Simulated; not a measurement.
# Pd3Be3Y3, r2SCAN: a self-consistent calculation at fixed positions

Program: an electronic-structure code (development build), plane waves with its own PAW datasets. The cell is a known structure type with other elements put in, at an estimated volume. It was generated, and needn't be a real material.

## Input

Lengths are in Å, energies in eV and positions fractional. Keys for the starting density, mixing and convergence are left out.

```yaml
crystal:
  lattice:
    - [3.456843, 5.987423, 0.0]
    - [-3.456843, 5.987423, 0.0]
    - [0.0, 0.0, 3.347088]
  atoms:
    - { symbol: Pd, position: [0.0, 0.0, 0.5] }
    - { symbol: Be, position: [0.245, 0.755, 0.0] }
    - { symbol: Be, position: [0.755, 0.0, 0.0] }
    - { symbol: Be, position: [0.0, 0.245, 0.0] }
    - { symbol: Pd, position: [0.3333, 0.3334, 0.0] }
    - { symbol: Pd, position: [0.6667, 0.6666, 0.0] }
    - { symbol: "Y", position: [0.585, 0.415, 0.5] }
    - { symbol: "Y", position: [0.415, 0.0, 0.5] }
    - { symbol: "Y", position: [0.0, 0.585, 0.5] }
kpoints:
  mp_grid: { grid: [3, 3, 5], shift: [0.0, 0.0, 0.5] }
magnetization:
  spin_polarized: false
scf:
  occupations: { method: fermi_dirac }
  lower_state_search: "off"
hamiltonian:
  pseudopotentials: { kind: paw }
  xc: r2scan
basis:
  ecutwfc: 500
```

## Result

- Free energy: -32819.2579 eV per cell, -3646.5842 eV per atom (its zero depends on the PAW datasets)
- Energy extrapolated to zero smearing: -32819.1582 eV per cell
- Valence electrons: 93
- k-points at the start of the run: 12
- Spin: not polarised

Electrons near each atom are the smooth valence density's integral over a sphere (radii in Å: Pd 1.40, Be 1.31, Y 1.40). The spheres may overlap, only waves up to 11 Å⁻¹ are summed, and the values aren't ionic charges.

| Atom | Electrons |
|---|---|
| Pd 1 | 17.60 |
| Be 2 | 1.91 |
| Be 3 | 1.91 |
| Be 4 | 1.91 |
| Pd 5 | 17.77 |
| Pd 6 | 17.77 |
| Y 7 | 9.20 |
| Y 8 | 9.20 |
| Y 9 | 9.20 |

Long-wave Fourier components of the smooth valence density, as its integral over the cell times exp(-iG·r), in electrons:

| h k l | d, Å | Re | Im |
|---|---|---|---|
| 0 1 0 | 5.987 | -4.79 | 0.00 |
| 1 0 0 | 5.987 | -4.77 | 0.00 |
| 1 1 0 | 5.987 | -4.77 | 0.00 |
| 1 -1 0 | 3.457 | 30.3 | -10.0 |
| 1 2 0 | 3.457 | 30.3 | -10.0 |
| 2 1 0 | 3.457 | 30.3 | 10.0 |
| 0 0 1 | 3.347 | -2.87 | 0.00 |
| 0 2 0 | 2.994 | 9.76 | 0.00 |
| 2 0 0 | 2.994 | 9.74 | 0.00 |
| 2 2 0 | 2.994 | 9.74 | 0.00 |
| 0 1 1 | 2.922 | -18.7 | 0.00 |
| 0 1 -1 | 2.922 | -18.7 | 0.00 |
| 1 0 1 | 2.922 | -18.7 | 0.00 |
| 1 0 -1 | 2.922 | -18.7 | 0.00 |

This state isn't known to be the ground state.
